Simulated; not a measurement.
# P6Rh2, PBE: a self-consistent calculation at fixed positions

Program: an electronic-structure code (development build), plane waves with its own PAW datasets. The cell is a known structure type with other elements put in, at an estimated volume. It was generated, and needn't be a real material.

## Input

Lengths are in Å, energies in eV and positions fractional. Keys for the starting density, mixing and convergence are left out.

```yaml
crystal:
  lattice:
    - [2.522249, -1.804424, -4.561743]
    - [0.0, 3.10123, -4.561743]
    - [3.509512, 1.804424, 4.561743]
  atoms:
    - { symbol: P, position: [0.917, 0.583, 0.75] }
    - { symbol: P, position: [0.25, 0.917, 0.75] }
    - { symbol: P, position: [0.583, 0.25, 0.75] }
    - { symbol: P, position: [0.083, 0.417, 0.25] }
    - { symbol: P, position: [0.75, 0.083, 0.25] }
    - { symbol: P, position: [0.417, 0.75, 0.25] }
    - { symbol: Rh, position: [0.0, 0.0, 0.0] }
    - { symbol: Rh, position: [0.5, 0.5, 0.5] }
kpoints:
  mp_grid: { grid: [4, 4, 4], shift: [0.0, 0.0, 0.0] }
magnetization:
  spin_polarized: false
scf:
  occupations: { method: fermi_dirac, width: 0.0271 }
  lower_state_search: "off"
hamiltonian:
  pseudopotentials: { kind: paw }
  xc: pbe
basis:
  ecutwfc: 420
```

## Result

- Free energy: -17336.8877 eV per cell, -2167.1110 eV per atom (its zero depends on the PAW datasets)
- Energy extrapolated to zero smearing: -17336.8832 eV per cell
- Valence electrons: 64
- k-points at the start of the run: 13
- Spin: not polarised

Electrons near each atom are the smooth valence density's integral over a sphere (radii in Å: P 1.39, Rh 1.40). The spheres may overlap, only waves up to 11 Å⁻¹ are summed, and the values aren't ionic charges.

| Atom | Electrons |
|---|---|
| P 1 | 4.57 |
| P 2 | 4.57 |
| P 3 | 4.57 |
| P 4 | 4.57 |
| P 5 | 4.57 |
| P 6 | 4.57 |
| Rh 7 | 17.24 |
| Rh 8 | 17.24 |

Long-wave Fourier components of the smooth valence density, as the integral over the cell of the density times exp(-iG·r), in electrons:

| h k l | d, Å | Re | Im |
|---|---|---|---|
| 0 1 -1 | 4.057 | 25.9 | 0.00 |
| 1 0 -1 | 4.057 | 25.9 | 0.00 |
| 1 1 0 | 4.057 | 25.9 | 0.00 |
| 1 0 1 | 2.994 | 21.4 | 0.00 |
| 0 1 1 | 2.994 | 21.4 | 0.00 |
| 1 1 -2 | 2.994 | 21.4 | 0.00 |
| 1 -1 0 | 2.758 | 15.8 | 0.00 |
| 2 1 -1 | 2.758 | 15.8 | 0.00 |
| 1 2 -1 | 2.758 | 15.8 | 0.00 |
| 0 0 2 | 2.561 | 11.8 | 0.00 |
| 1 -1 1 | 2.428 | 4.70 | 0.00 |
| 1 -1 -1 | 2.428 | -4.70 | 0.00 |
| 2 1 0 | 2.428 | -4.70 | 0.00 |
| 1 2 0 | 2.428 | 4.70 | 0.00 |

This state isn't known to be the ground state.
